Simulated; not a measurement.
# Al2Cl6, PBE: a self-consistent calculation at fixed positions

Program: an electronic-structure code (development build), plane waves with its own PAW datasets. The cell is a known structure type with other elements put in, at an estimated volume. It was generated, and needn't be a real material.

## Input

Lengths are in Å, energies in eV and positions fractional. Keys for the starting density, mixing and convergence are left out.

```yaml
crystal:
  lattice:
    - [6.100579, 0.0, 0.0]
    - [3.05029, -5.342826, 0.0]
    - [1.981266, 0.0, -5.757273]
  atoms:
    - { symbol: Al, position: [0.1666, 0.6668, 0.0] }
    - { symbol: Al, position: [0.8334, 0.3332, 0.0] }
    - { symbol: Cl, position: [0.2309, 0.0, 0.7538] }
    - { symbol: Cl, position: [0.7691, 0.0, 0.2462] }
    - { symbol: Cl, position: [0.928, 0.6508, 0.7579] }
    - { symbol: Cl, position: [0.4212, 0.6508, 0.2421] }
    - { symbol: Cl, position: [0.072, 0.3492, 0.2421] }
    - { symbol: Cl, position: [0.5788, 0.3492, 0.7579] }
kpoints:
  mp_grid: { grid: [4, 4, 3], shift: [0.0, 0.5, 0.0] }
magnetization:
  spin_polarized: false
scf:
  occupations: { method: fermi_dirac }
  lower_state_search: "off"
hamiltonian:
  pseudopotentials: { kind: paw }
  xc: pbe
basis:
  ecutwfc: 420
```

## Result

- Free energy: -7563.5111 eV per cell, -945.4389 eV per atom (its zero depends on the PAW datasets)
- Energy extrapolated to zero smearing: -7563.5111 eV per cell
- Valence electrons: 48
- k-points at the start of the run: 16
- Spin: not polarised

Electrons near each atom are the smooth valence density's integral over a sphere (radii in Å: Al 1.40, Cl 1.28). The spheres may overlap, only waves up to 11 Å⁻¹ are summed, and the values aren't ionic charges.

| Atom | Electrons |
|---|---|
| Al 1 | 1.98 |
| Al 2 | 1.98 |
| Cl 3 | 6.21 |
| Cl 4 | 6.21 |
| Cl 5 | 6.22 |
| Cl 6 | 6.22 |
| Cl 7 | 6.22 |
| Cl 8 | 6.22 |

Long-wave Fourier components of the smooth valence density, as its integral over the cell times exp(-iG·r), in electrons:

| h k l | d, Å | Re | Im |
|---|---|---|---|
| 0 0 1 | 5.757 | 4.92 | 0.00 |
| 0 1 0 | 5.343 | -3.41 | 0.00 |
| 1 0 0 | 5.076 | 2.96 | 0.00 |
| 1 1 0 | 5.076 | 2.96 | 0.00 |
| 1 1 1 | 4.500 | 2.04 | 0.00 |
| 1 0 1 | 4.500 | 2.04 | 0.00 |
| 0 1 1 | 3.916 | -1.17 | 0.00 |
| 0 1 -1 | 3.916 | -1.17 | 0.00 |
| 1 1 -1 | 3.360 | -0.11 | 0.00 |
| 1 0 -1 | 3.360 | -0.11 | 0.00 |
| 1 2 0 | 3.031 | -0.18 | 0.00 |
| 1 -1 0 | 3.031 | -0.18 | 0.00 |
| 2 1 1 | 2.999 | 0.87 | 0.00 |
| 1 2 1 | 2.893 | 19.0 | 0.00 |

This state isn't known to be the ground state.
